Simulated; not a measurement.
# FeO3Ba, r2SCAN0: a self-consistent calculation at fixed positions

Program: an electronic-structure code (development build), plane waves with its own PAW datasets. The cell matches entry 4124844 of the Crystallography Open Database, at 1.003 times its volume per atom.

## Input

Lengths are in Å, energies in eV and positions fractional. Keys for the starting density, mixing and convergence are left out.

```yaml
crystal:
  lattice:
    - [4.02403732, 0.0, 0.0]
    - [0.0, 4.02403732, 0.0]
    - [0.0, 0.0, 4.02403732]
  atoms:
    - { symbol: Fe, position: [0.5, 0.5, 0.5], spin: 4.0 }
    - { symbol: O, position: [0.5, 0.5, 0.0], spin: 0.0 }
    - { symbol: O, position: [0.0, 0.5, 0.5], spin: 0.0 }
    - { symbol: O, position: [0.5, 0.0, 0.5], spin: 0.0 }
    - { symbol: Ba, position: [0.0, 0.0, 0.0], spin: 0.0 }
kpoints:
  mp_grid: { grid: [3, 3, 3], shift: [0, 0, 0] }
magnetization:
  spin_polarized: true
scf:
  occupations: { method: gaussian, width: 0.0218 }
hamiltonian:
  pseudopotentials: { kind: paw }
  xc: r2scan0
basis:
  ecutwfc: 500
```

## Result

The hybrid ran on the mesh above. Its free energy and density were then corrected to a 5×5×5 mesh, by adding the change that an r2SCAN run showed between the two meshes.

- Free energy: -12155.8010 eV per cell, -2431.1602 eV per atom (its zero depends on the PAW datasets)
- Valence electrons: 44
- k-points at the start of the run: 4
- Spin: collinear
- Total spin moment of the cell: about 4.1 μB

Electrons near each atom are the smooth valence density's integral over a sphere (radii in Å: Fe 1.40, O 0.95, Ba 1.40). The spheres may overlap, only waves up to 11 Å⁻¹ are summed, and the values aren't ionic charges. The spin moments are the program's own, from other spheres that don't overlap.

| Atom | Electrons | Spin moment, μB |
|---|---|---|
| Fe 1 | 15.67 | 3.85 |
| O 2 | 5.68 | -0.04 |
| O 3 | 5.68 | -0.04 |
| O 4 | 5.68 | -0.04 |
| Ba 5 | 7.39 | 0.00 |

Long-wave Fourier components of the smooth valence density, as its integral over the cell times exp(-iG·r), in electrons:

| h k l | d, Å | Re | Im |
|---|---|---|---|
| 0 0 1 | 4.024 | -12.5 | 0.00 |
| 0 1 0 | 4.024 | -12.5 | 0.00 |
| 1 0 0 | 4.024 | -12.5 | 0.00 |
| 0 1 1 | 2.845 | 9.40 | 0.00 |
| 0 1 -1 | 2.845 | 9.40 | 0.00 |
| 1 0 1 | 2.845 | 9.40 | 0.00 |
| 1 0 -1 | 2.845 | 9.40 | 0.00 |
| 1 1 0 | 2.845 | 9.40 | 0.00 |
| 1 -1 0 | 2.845 | 9.40 | 0.00 |
| 1 1 1 | 2.323 | 3.36 | 0.00 |
| 1 1 -1 | 2.323 | 3.36 | 0.00 |
| 1 -1 1 | 2.323 | 3.36 | 0.00 |
| 1 -1 -1 | 2.323 | 3.36 | 0.00 |
| 0 0 2 | 2.012 | 18.4 | 0.00 |

This state isn't known to be the ground state. A hybrid can settle in a wrong state on a partly filled d or f shell, so these values are doubtful.
